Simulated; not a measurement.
# NC2H7, a composed functional: a self-consistent calculation at fixed positions

Program: an electronic-structure code (development build), plane waves with its own PAW datasets. The system is an isolated atom, molecule or cluster in a periodic box.

## Input

Lengths are in Å, energies in eV and positions fractional. Keys for the starting density, mixing and convergence are left out.

```yaml
crystal:
  lattice:
    - [10.372877, 0.0, 0.0]
    - [0.0, 9.745542, 0.0]
    - [0.0, 0.0, 10.764938]
  atoms:
    - { symbol: "N", position: [0.4415429, 0.418962564, 0.56650274] }
    - { symbol: C, position: [0.544324747, 0.517054197, 0.539137273] }
    - { symbol: C, position: [0.580187548, 0.505228642, 0.40062831] }
    - { symbol: H, position: [0.461941123, 0.383042706, 0.653229911] }
    - { symbol: H, position: [0.359876887, 0.474091736, 0.571927201] }
    - { symbol: H, position: [0.629623429, 0.492248701, 0.594586092] }
    - { symbol: H, position: [0.513445645, 0.616957294, 0.558280758] }
    - { symbol: H, position: [0.495013047, 0.507609937, 0.346770089] }
    - { symbol: H, position: [0.632391953, 0.416093688, 0.382727659] }
    - { symbol: H, position: [0.640123113, 0.591183988, 0.377171868] }
kpoints:
  mp_grid: { grid: [1, 1, 1], shift: [0.0, 0.0, 0.0] }
magnetization:
  spin_polarized: false
scf:
  occupations: { method: fixed }
  lower_state_search: "off"
hamiltonian:
  pseudopotentials: { kind: paw }
  xc: { exchange: pbe, correlation: vwn5 }
basis:
  ecutwfc: 420
```

## Result

- Free energy: -1020.0401 eV per cell, -102.0040 eV per atom (its zero depends on the PAW datasets)
- Valence electrons: 20
- k-points at the start of the run: 1
- Spin: not polarised

Electrons near each atom are the smooth valence density's integral over a sphere (radii in Å: N 1.02, C 1.06, H 0.66). The spheres may overlap, only waves up to 11 Å⁻¹ are summed, and the values aren't ionic charges.

| Atom | Electrons |
|---|---|
| N 1 | 5.49 |
| C 2 | 4.77 |
| C 3 | 4.74 |
| H 4 | 0.97 |
| H 5 | 1.00 |
| H 6 | 0.90 |
| H 7 | 0.96 |
| H 8 | 0.93 |
| H 9 | 0.95 |
| H 10 | 0.91 |

Long-wave Fourier components of the smooth valence density, as its integral over the cell times exp(-iG·r), in electrons:

| h k l | d, Å | Re | Im |
|---|---|---|---|
| 0 0 1 | 10.765 | -16.4 | 0.54 |
| 1 0 0 | 10.373 | -17.0 | 2.39 |
| 0 1 0 | 9.745 | -17.6 | -2.03 |
| 1 0 1 | 7.470 | 16.4 | -2.49 |
| 1 0 -1 | 7.470 | 11.5 | -0.97 |
| 0 1 1 | 7.225 | 15.7 | 1.45 |
| 0 1 -1 | 7.225 | 13.2 | 1.85 |
| 1 1 0 | 7.103 | 13.5 | -0.58 |
| 1 -1 0 | 7.103 | 16.3 | -4.13 |
| 1 1 1 | 5.928 | -14.4 | 0.27 |
| 1 1 -1 | 5.928 | -7.87 | 0.37 |
| 1 -1 1 | 5.928 | -14.5 | 3.99 |
| 1 -1 -1 | 5.928 | -12.5 | 2.32 |
| 0 0 2 | 5.383 | 8.14 | -1.88 |

This state isn't known to be the ground state.
